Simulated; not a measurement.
# YKS2, r2SCAN: a self-consistent calculation at fixed positions

Program: an electronic-structure code (development build), plane waves with its own PAW datasets. The cell is a known structure type with other elements put in, at an estimated volume. It was generated, and needn't be a real material.

## Input

Lengths are in Å, energies in eV and positions fractional. Keys for the starting density, mixing and convergence are left out.

```yaml
crystal:
  lattice:
    - [4.169592, 0.0, 0.0]
    - [-2.084796, 3.610976, 0.0]
    - [-2.084796, 1.203659, 6.972128]
  atoms:
    - { symbol: "Y", position: [0.5, 0.5, 0.5] }
    - { symbol: K, position: [0.0, 0.0, 0.0] }
    - { symbol: S, position: [0.2426, 0.7574, 0.7278] }
    - { symbol: S, position: [0.7574, 0.2426, 0.2722] }
kpoints:
  mp_grid: { grid: [5, 5, 3], shift: [0.0, 0.0, 0.0] }
magnetization:
  spin_polarized: false
scf:
  occupations: { method: fermi_dirac }
  lower_state_search: "off"
hamiltonian:
  pseudopotentials: { kind: paw }
  xc: r2scan
basis:
  ecutwfc: 500
```

## Result

- Free energy: -7222.2914 eV per cell, -1805.5729 eV per atom (its zero depends on the PAW datasets)
- Energy extrapolated to zero smearing: -7222.2914 eV per cell
- Valence electrons: 32
- k-points at the start of the run: 24
- Spin: not polarised

Electrons near each atom are the smooth valence density's integral over a sphere (radii in Å: Y 1.40, K 1.40, S 1.32). The spheres may overlap, only waves up to 11 Å⁻¹ are summed, and the values aren't ionic charges.

| Atom | Electrons |
|---|---|
| Y 1 | 8.64 |
| K 2 | 7.89 |
| S 3 | 5.36 |
| S 4 | 5.36 |

Long-wave Fourier components of the smooth valence density, as its integral over the cell times exp(-iG·r), in electrons:

| h k l | d, Å | Re | Im |
|---|---|---|---|
| 0 0 1 | 6.972 | -2.78 | 0.00 |
| 1 0 0 | 3.558 | 0.03 | 0.00 |
| 1 -1 -1 | 3.558 | 0.03 | 0.00 |
| 0 1 0 | 3.558 | 0.03 | 0.00 |
| 0 0 2 | 3.486 | 5.27 | 0.00 |
| 0 1 1 | 3.413 | 4.96 | 0.00 |
| 1 0 -1 | 3.413 | 4.96 | 0.00 |
| 1 -1 0 | 3.413 | 4.96 | 0.00 |
| 0 1 -1 | 2.971 | 15.4 | 0.00 |
| 1 0 1 | 2.971 | 15.4 | 0.00 |
| 1 -1 -2 | 2.971 | 15.4 | 0.00 |
| 0 1 2 | 2.733 | 1.04 | 0.00 |
| 1 0 -2 | 2.733 | 1.04 | 0.00 |
| 1 -1 1 | 2.733 | 1.04 | 0.00 |

This state isn't known to be the ground state.
